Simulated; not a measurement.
# C3Y, r2SCAN: a self-consistent calculation at fixed positions

Program: an electronic-structure code (development build), plane waves with its own PAW datasets. The system is an isolated atom, molecule or cluster in a periodic box.

## Input

Lengths are in Å, energies in eV and positions fractional. Keys for the starting density, mixing and convergence are left out.

```yaml
crystal:
  lattice:
    - [14.251413, 0.0, 0.0]
    - [0.0, 14.251413, 0.0]
    - [0.0, 0.0, 14.251413]
  atoms:
    - { symbol: C, position: [0.470767477, 0.364407017, 0.378485857] }
    - { symbol: "Y", position: [0.5, 0.5, 0.5] }
    - { symbol: C, position: [0.643225668, 0.5, 0.423123705] }
    - { symbol: C, position: [0.470767477, 0.635592983, 0.378485857] }
kpoints:
  mp_grid: { grid: [1, 1, 1], shift: [0.0, 0.0, 0.0] }
magnetization:
  spin_polarized: false
scf:
  occupations: { method: fermi_dirac }
  lower_state_search: "off"
hamiltonian:
  pseudopotentials: { kind: paw }
  xc: r2scan
basis:
  ecutwfc: 500
```

## Result

- Free energy: -4592.9591 eV per cell, -1148.2398 eV per atom (its zero depends on the PAW datasets)
- Energy extrapolated to zero smearing: -4592.7250 eV per cell
- Valence electrons: 23
- k-points at the start of the run: 1
- Spin: not polarised

Electrons near each atom are the smooth valence density's integral over a sphere (radii in Å: C 1.06, Y 1.40). The spheres may overlap, only waves up to 11 Å⁻¹ are summed, and the values aren't ionic charges.

| Atom | Electrons |
|---|---|
| C 1 | 2.97 |
| Y 2 | 8.87 |
| C 3 | 3.07 |
| C 4 | 2.97 |

Long-wave Fourier components of the smooth valence density, as its integral over the cell times exp(-iG·r), in electrons:

| h k l | d, Å | Re | Im |
|---|---|---|---|
| 0 0 1 | 14.251 | -19.5 | -7.79 |
| 0 1 0 | 14.251 | -19.4 | 0.00 |
| 1 0 0 | 14.251 | -20.5 | 1.80 |
| 0 1 1 | 10.077 | 16.9 | 5.63 |
| 0 1 -1 | 10.077 | 16.9 | -5.63 |
| 1 0 1 | 10.077 | 17.9 | 4.95 |
| 1 0 -1 | 10.077 | 16.9 | -8.52 |
| 1 1 0 | 10.077 | 17.1 | -2.25 |
| 1 -1 0 | 10.077 | 17.1 | -2.25 |
| 1 1 1 | 8.228 | -15.8 | -2.62 |
| 1 1 -1 | 8.228 | -14.2 | 6.78 |
| 1 -1 1 | 8.228 | -15.8 | -2.62 |
| 1 -1 -1 | 8.228 | -14.2 | 6.78 |
| 0 0 2 | 7.126 | 11.4 | 10.8 |

This state isn't known to be the ground state.
